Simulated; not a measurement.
# Li2PbSiS4, a composed functional: a self-consistent calculation at fixed positions

Program: an electronic-structure code (development build), plane waves with its own PAW datasets. The cell matches entry 2022291 of the Crystallography Open Database, at 1.023 times its volume per atom.

## Input

Lengths are in Å, energies in eV and positions fractional. Keys for the starting density, mixing and convergence are left out.

```yaml
crystal:
  lattice:
    - [-3.255203, 3.255203, 3.895735]
    - [3.255203, -3.255203, 3.895735]
    - [3.255203, 3.255203, -3.895735]
  atoms:
    - { symbol: Li, position: [0.75, 0.25, 0.5] }
    - { symbol: Li, position: [0.25, 0.75, 0.5] }
    - { symbol: Pb, position: [0.5, 0.5, 0.0] }
    - { symbol: Si, position: [0.0, 0.0, 0.0] }
    - { symbol: S, position: [0.34781, 0.34781, 0.38182] }
    - { symbol: S, position: [0.65219, 0.03401, 0.0] }
    - { symbol: S, position: [0.96599, 0.96599, 0.61818] }
    - { symbol: S, position: [0.03401, 0.65219, 0.0] }
kpoints:
  mp_grid: { grid: [4, 4, 4], shift: [0.5, 0.5, 0.5] }
magnetization:
  spin_polarized: false
scf:
  occupations: { method: cold, width: 0.1525 }
  lower_state_search: "off"
hamiltonian:
  pseudopotentials: { kind: paw }
  xc: { exchange: { b88: 0.67, rpbe: 0.33 }, correlation: pbe }
basis:
  ecutwfc: 420
```

## Result

- Free energy: -16619.3229 eV per cell, -2077.4154 eV per atom (its zero depends on the PAW datasets)
- Energy extrapolated to zero smearing: -16619.3229 eV per cell
- Valence electrons: 48
- k-points at the start of the run: 11
- Spin: not polarised

Electrons near each atom are the smooth valence density's integral over a sphere (radii in Å: Li 1.40, Pb 1.40, Si 1.40, S 1.32). The spheres may overlap, only waves up to 11 Å⁻¹ are summed, and the values aren't ionic charges.

| Atom | Electrons |
|---|---|
| Li 1 | 2.78 |
| Li 2 | 2.78 |
| Pb 3 | 11.76 |
| Si 4 | 4.03 |
| S 5 | 5.43 |
| S 6 | 5.43 |
| S 7 | 5.43 |
| S 8 | 5.43 |

Long-wave Fourier components of the smooth valence density, as its integral over the cell times exp(-iG·r), in electrons:

| h k l | d, Å | Re | Im |
|---|---|---|---|
| 1 0 -1 | 4.996 | -4.63 | 0.00 |
| 0 1 0 | 4.996 | -4.63 | 0.00 |
| 0 1 -1 | 4.996 | -4.63 | 0.00 |
| 1 0 0 | 4.996 | -4.63 | 0.00 |
| 0 0 1 | 4.604 | 10.2 | 0.00 |
| 1 -1 0 | 4.604 | 10.2 | 0.00 |
| 1 1 -1 | 3.896 | 0.85 | 0.00 |
| 1 -1 1 | 3.255 | 4.12 | 0.00 |
| 1 -1 -1 | 3.255 | 4.12 | 0.00 |
| 0 2 -1 | 2.974 | 11.5 | -8.44 |
| 1 1 0 | 2.974 | 11.5 | 8.44 |
| 1 1 -2 | 2.974 | 11.5 | 8.44 |
| 2 0 -1 | 2.974 | 11.5 | -8.44 |
| 0 1 1 | 2.727 | -7.35 | 4.77 |

This state isn't known to be the ground state.
